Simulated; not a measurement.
# HoGe6, a composed functional: a self-consistent calculation at fixed positions

Program: an electronic-structure code (development build), plane waves with its own PAW datasets. The cell is a known structure type with other elements put in, at an estimated volume. It was generated, and needn't be a real material.

## Input

Lengths are in Å, energies in eV and positions fractional. Keys for the starting density, mixing and convergence are left out.

```yaml
crystal:
  lattice:
    - [5.20275415, 0.0, 0.0]
    - [0.0, 5.20275415, 0.0]
    - [0.0, 0.0, 5.20275415]
  atoms:
    - { symbol: Ho, position: [0.5, 0.5, 0.5] }
    - { symbol: Ge, position: [0.0, 0.0, 0.29823] }
    - { symbol: Ge, position: [0.0, 0.0, 0.70177] }
    - { symbol: Ge, position: [0.29823, 0.0, 0.0] }
    - { symbol: Ge, position: [0.70177, 0.0, 0.0] }
    - { symbol: Ge, position: [0.0, 0.29823, 0.0] }
    - { symbol: Ge, position: [0.0, 0.70177, 0.0] }
kpoints:
  mp_grid: { grid: [4, 4, 4], shift: [0.0, 0.0, 0.0] }
magnetization:
  spin_polarized: false
scf:
  occupations: { method: fermi_dirac, width: 0.0672 }
  lower_state_search: "off"
hamiltonian:
  pseudopotentials: { kind: paw }
  xc: { exchange: slater, correlation: none }
basis:
  ecutwfc: 420
```

## Result

- Free energy: -35722.4899 eV per cell, -5103.2128 eV per atom (its zero depends on the PAW datasets)
- Energy extrapolated to zero smearing: -35722.2470 eV per cell
- Valence electrons: 105
- k-points at the start of the run: 10
- Spin: not polarised

Electrons near each atom are the smooth valence density's integral over a sphere (radii in Å: Ho 1.40, Ge 1.40). The spheres may overlap, only waves up to 11 Å⁻¹ are summed, and the values aren't ionic charges.

| Atom | Electrons |
|---|---|
| Ho 1 | 18.89 |
| Ge 2 | 14.16 |
| Ge 3 | 14.16 |
| Ge 4 | 14.16 |
| Ge 5 | 14.16 |
| Ge 6 | 14.16 |
| Ge 7 | 14.16 |

Long-wave Fourier components of the smooth valence density, as its integral over the cell times exp(-iG·r), in electrons:

| h k l | d, Å | Re | Im |
|---|---|---|---|
| 0 0 1 | 5.203 | 23.6 | 0.00 |
| 0 1 0 | 5.203 | 23.6 | 0.00 |
| 1 0 0 | 5.203 | 23.6 | 0.00 |
| 0 1 1 | 3.679 | 23.9 | 0.00 |
| 0 1 -1 | 3.679 | 23.9 | 0.00 |
| 1 0 1 | 3.679 | 23.9 | 0.00 |
| 1 0 -1 | 3.679 | 23.9 | 0.00 |
| 1 1 0 | 3.679 | 23.9 | 0.00 |
| 1 -1 0 | 3.679 | 23.9 | 0.00 |
| 1 1 1 | 3.004 | -30.8 | 0.00 |
| 1 1 -1 | 3.004 | -30.8 | 0.00 |
| 1 -1 1 | 3.004 | -30.8 | 0.00 |
| 1 -1 -1 | 3.004 | -30.8 | 0.00 |
| 0 0 2 | 2.601 | 33.3 | 0.00 |

This state isn't known to be the ground state.
